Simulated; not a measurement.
# COH4, PBE: a self-consistent calculation at fixed positions

Program: an electronic-structure code (development build), plane waves with its own PAW datasets. The system is an isolated atom, molecule or cluster in a periodic box.

## Input

Lengths are in Å, energies in eV and positions fractional. Keys for the starting density, mixing and convergence are left out.

```yaml
crystal:
  lattice:
    - [12.765561, 0.0, 0.0]
    - [0.0, 11.678496, 0.0]
    - [0.0, 0.0, 11.762463]
  atoms:
    - { symbol: C, position: [0.456277537, 0.503757585, 0.514498317] }
    - { symbol: O, position: [0.557207553, 0.552336439, 0.537326593] }
    - { symbol: H, position: [0.452042515, 0.472390462, 0.429767447] }
    - { symbol: H, position: [0.438907627, 0.432857426, 0.570232553] }
    - { symbol: H, position: [0.395996989, 0.567142574, 0.525929733] }
    - { symbol: H, position: [0.604003011, 0.495849487, 0.517144863] }
kpoints:
  mp_grid: { grid: [1, 1, 1], shift: [0.0, 0.0, 0.0] }
magnetization:
  spin_polarized: false
scf:
  occupations: { method: gaussian, width: 0.0761 }
  lower_state_search: "off"
hamiltonian:
  pseudopotentials: { kind: paw }
  xc: pbe
basis:
  ecutwfc: 420
```

## Result

- Free energy: -881.7744 eV per cell, -146.9624 eV per atom (its zero depends on the PAW datasets)
- Energy extrapolated to zero smearing: -881.7744 eV per cell
- Valence electrons: 14
- k-points at the start of the run: 1
- Spin: not polarised

Electrons near each atom are the smooth valence density's integral over a sphere (radii in Å: C 1.06, O 0.95, H 0.66). The spheres may overlap, only waves up to 11 Å⁻¹ are summed, and the values aren't ionic charges.

| Atom | Electrons |
|---|---|
| C 1 | 4.79 |
| O 2 | 5.99 |
| H 3 | 0.92 |
| H 4 | 0.90 |
| H 5 | 0.90 |
| H 6 | 1.19 |

Long-wave Fourier components of the smooth valence density, as its integral over the cell times exp(-iG·r), in electrons:

| h k l | d, Å | Re | Im |
|---|---|---|---|
| 1 0 0 | 12.766 | -12.7 | 0.41 |
| 0 0 1 | 11.762 | -13.2 | 2.04 |
| 0 1 0 | 11.678 | -13.1 | 1.95 |
| 1 0 1 | 8.650 | 11.6 | -2.24 |
| 1 0 -1 | 8.650 | 12.3 | 1.42 |
| 1 1 0 | 8.617 | 11.2 | -2.10 |
| 1 -1 0 | 8.617 | 12.5 | 1.37 |
| 0 1 1 | 8.287 | 11.9 | -3.75 |
| 0 1 -1 | 8.287 | 12.8 | -0.02 |
| 1 1 1 | 6.951 | -9.84 | 3.55 |
| 1 1 -1 | 6.951 | -11.3 | 0.53 |
| 1 -1 1 | 6.951 | -11.8 | 0.53 |
| 1 -1 -1 | 6.951 | -11.7 | -3.15 |
| 2 0 0 | 6.383 | 9.19 | -0.76 |

This state isn't known to be the ground state.
